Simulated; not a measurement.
# Lu2Si2Au2, HSE06: a self-consistent calculation at fixed positions

Program: an electronic-structure code (development build), plane waves with its own PAW datasets. The cell matches entry 1510227 of the Crystallography Open Database, at 1.014 times its volume per atom.

## Input

Lengths are in Å, energies in eV and positions fractional. Keys for the starting density, mixing and convergence are left out.

```yaml
crystal:
  lattice:
    - [2.143023, 3.711824, 0.0]
    - [-2.143023, 3.711824, 0.0]
    - [0.0, 0.0, 7.182918]
  atoms:
    - { symbol: Lu, position: [0.0, 0.0, 0.0] }
    - { symbol: Lu, position: [0.0, 0.0, 0.5] }
    - { symbol: Si, position: [0.3333, 0.3334, 0.295] }
    - { symbol: Si, position: [0.3334, 0.3333, 0.705] }
    - { symbol: Au, position: [0.6667, 0.6666, 0.222] }
    - { symbol: Au, position: [0.6666, 0.6667, 0.778] }
kpoints:
  mp_grid: { grid: [3, 3, 2], shift: [0, 0, 0] }
magnetization:
  spin_polarized: false
scf:
  occupations: { method: methfessel_paxton, width: 0.0247 }
hamiltonian:
  pseudopotentials: { kind: paw }
  xc: hse06
basis:
  ecutwfc: 420
```

## Result

The hybrid ran on the mesh above. Its free energy and density were then corrected to a 5×5×3 mesh, by adding the change that a PBE run showed between the two meshes.

- Free energy: -57046.3010 eV per cell, -9507.7168 eV per atom (its zero depends on the PAW datasets)
- Valence electrons: 96
- k-points at the start of the run: 8
- Spin: not polarised

Electrons near each atom are the smooth valence density's integral over a sphere (radii in Å: Lu 1.40, Si 1.40, Au 1.40). The spheres may overlap, only waves up to 11 Å⁻¹ are summed, and the values aren't ionic charges.

| Atom | Electrons |
|---|---|
| Lu 1 | 22.83 |
| Lu 2 | 22.91 |
| Si 3 | 3.50 |
| Si 4 | 3.50 |
| Au 5 | 18.12 |
| Au 6 | 18.12 |

Long-wave Fourier components of the smooth valence density, as the integral over the cell of the density times exp(-iG·r), in electrons:

| h k l | d, Å | Re | Im |
|---|---|---|---|
| 0 0 1 | 7.183 | 4.26 | 0.00 |
| 0 1 0 | 3.712 | 22.7 | 20.8 |
| 1 0 0 | 3.712 | 22.7 | 20.8 |
| 1 1 0 | 3.712 | 22.7 | -20.8 |
| 0 0 2 | 3.591 | 9.78 | 0.00 |
| 0 1 1 | 3.298 | -1.84 | 4.56 |
| 0 1 -1 | 3.298 | -1.83 | 4.54 |
| 1 0 1 | 3.298 | -1.83 | 4.54 |
| 1 0 -1 | 3.298 | -1.84 | 4.56 |
| 1 1 1 | 3.298 | -1.84 | -4.55 |
| 1 1 -1 | 3.298 | -1.84 | -4.55 |
| 0 1 2 | 2.581 | 41.0 | -15.4 |
| 0 1 -2 | 2.581 | 41.0 | -15.4 |
| 1 0 2 | 2.581 | 41.0 | -15.4 |

This state isn't known to be the ground state.
